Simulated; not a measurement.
# P2Cu3K3, PBE: a self-consistent calculation at fixed positions

Program: an electronic-structure code (development build), plane waves with its own PAW datasets. The cell is strained, with displaced atoms. It was generated, and needn't be a real material.

## Input

Lengths are in Å, energies in eV and positions fractional. Keys for the starting density, mixing and convergence are left out.

```yaml
crystal:
  lattice:
    - [2.760876, 4.781809, -0.00031]
    - [-2.761713, 4.782292, 0.000216]
    - [-0.000332, -3.188097, 6.412712]
  atoms:
    - { symbol: P, position: [0.750753, 0.773979, 0.223825] }
    - { symbol: P, position: [0.288643, 0.266164, 0.752489] }
    - { symbol: Cu, position: [0.464828, 0.501187, 0.981901] }
    - { symbol: Cu, position: [0.994802, 0.513981, 0.006624] }
    - { symbol: Cu, position: [0.494826, 0.001003, 0.999904] }
    - { symbol: K, position: [0.451936, 0.500398, 0.489195] }
    - { symbol: K, position: [0.104058, 0.123621, 0.301028] }
    - { symbol: K, position: [0.9076, 0.915495, 0.74612] }
kpoints:
  mp_grid: { grid: [4, 4, 3], shift: [0.0, 0.0, 0.5] }
magnetization:
  spin_polarized: false
scf:
  occupations: { method: gaussian, width: 0.0324 }
  lower_state_search: "off"
hamiltonian:
  pseudopotentials: { kind: paw }
  xc: pbe
basis:
  ecutwfc: 420
```

## Result

- Free energy: -26001.3792 eV per cell, -3250.1724 eV per atom (its zero depends on the PAW datasets)
- Energy extrapolated to zero smearing: -26001.3792 eV per cell
- Valence electrons: 94
- k-points at the start of the run: 26
- Spin: not polarised

Electrons near each atom are the smooth valence density's integral over a sphere (radii in Å: P 1.39, Cu 1.40, K 1.40). The spheres may overlap, only waves up to 11 Å⁻¹ are summed, and the values aren't ionic charges.

| Atom | Electrons |
|---|---|
| P 1 | 5.07 |
| P 2 | 5.13 |
| Cu 3 | 18.97 |
| Cu 4 | 18.79 |
| Cu 5 | 18.88 |
| K 6 | 7.86 |
| K 7 | 7.91 |
| K 8 | 7.92 |

Long-wave Fourier components of the smooth valence density, as its integral over the cell times exp(-iG·r), in electrons:

| h k l | d, Å | Re | Im |
|---|---|---|---|
| 0 0 1 | 6.413 | 43.8 | 1.23 |
| 0 1 0 | 4.642 | -12.6 | 0.16 |
| 1 1 -1 | 4.641 | -11.4 | -0.21 |
| 1 0 0 | 4.641 | -12.6 | -6.00 |
| 1 0 -1 | 4.282 | -10.9 | 2.32 |
| 0 1 -1 | 4.282 | -10.2 | 3.63 |
| 1 1 0 | 4.282 | -13.1 | 6.89 |
| 0 1 1 | 3.392 | -12.8 | 2.60 |
| 1 1 -2 | 3.391 | -12.2 | -2.89 |
| 1 0 1 | 3.391 | -12.5 | -2.45 |
| 0 0 2 | 3.206 | 35.9 | 5.15 |
| 1 0 -2 | 2.998 | -29.1 | -1.87 |
| 0 1 -2 | 2.998 | -29.2 | 2.63 |
| 1 1 1 | 2.998 | -30.1 | 7.12 |

This state isn't known to be the ground state.
